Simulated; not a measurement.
# LuBi2O3Br, PBE: a self-consistent calculation at fixed positions

Program: an electronic-structure code (development build), plane waves with its own PAW datasets. The cell is a crystal's, with a point defect. It was generated, and needn't be a real material.

## Input

Lengths are in Å, energies in eV and positions fractional. Keys for the starting density, mixing and convergence are left out.

```yaml
crystal:
  lattice:
    - [3.798787, 0.001773, 0.015846]
    - [0.001773, 3.747823, 0.013004]
    - [0.037627, 0.030877, 9.02662]
  atoms:
    - { symbol: Lu, position: [0.027892, 0.993283, 0.001201] }
    - { symbol: Bi, position: [0.545332, 0.517042, 0.73076] }
    - { symbol: Bi, position: [0.560217, 0.483262, 0.266373] }
    - { symbol: O, position: [0.953188, 0.527615, 0.879805] }
    - { symbol: O, position: [0.537215, 0.990047, 0.128967] }
    - { symbol: O, position: [0.004036, 0.484995, 0.145862] }
    - { symbol: Br, position: [0.019422, 0.005533, 0.505108] }
kpoints:
  mp_grid: { grid: [5, 5, 2], shift: [0.5, 0.0, 0.0] }
magnetization:
  spin_polarized: false
scf:
  occupations: { method: gaussian, width: 0.0258 }
  lower_state_search: "off"
hamiltonian:
  pseudopotentials: { kind: paw }
  xc: pbe
basis:
  ecutwfc: 420
```

## Result

- Free energy: -44014.3091 eV per cell, -6287.7584 eV per atom (its zero depends on the PAW datasets)
- Energy extrapolated to zero smearing: -44014.3087 eV per cell
- Valence electrons: 80
- k-points at the start of the run: 26
- Spin: not polarised

Electrons near each atom are the smooth valence density's integral over a sphere (radii in Å: Lu 1.40, Bi 1.40, O 0.95, Br 1.40). The spheres may overlap, only waves up to 11 Å⁻¹ are summed, and the values aren't ionic charges.

| Atom | Electrons |
|---|---|
| Lu 1 | 23.18 |
| Bi 2 | 12.82 |
| Bi 3 | 12.88 |
| O 4 | 5.76 |
| O 5 | 5.75 |
| O 6 | 5.80 |
| Br 7 | 6.07 |

Long-wave Fourier components of the smooth valence density, as its integral over the cell times exp(-iG·r), in electrons:

| h k l | d, Å | Re | Im |
|---|---|---|---|
| 0 0 1 | 9.026 | 26.0 | -4.79 |
| 0 0 2 | 4.513 | 2.93 | -6.17 |
| 1 0 0 | 3.799 | 9.67 | 4.88 |
| 0 1 0 | 3.748 | -0.70 | 1.40 |
| 1 0 1 | 3.512 | 20.4 | 0.56 |
| 1 0 -1 | 3.491 | 19.3 | -3.98 |
| 0 1 1 | 3.470 | 11.3 | -1.45 |
| 0 1 -1 | 3.453 | 16.5 | 4.31 |
| 0 0 3 | 3.009 | 9.06 | -1.30 |
| 1 0 2 | 2.918 | 32.4 | -3.90 |
| 1 0 -2 | 2.894 | 33.1 | -11.9 |
| 0 1 2 | 2.893 | 34.2 | -3.94 |
| 0 1 -2 | 2.873 | 35.0 | 5.42 |
| 1 1 0 | 2.669 | 18.6 | -7.00 |

This state isn't known to be the ground state.
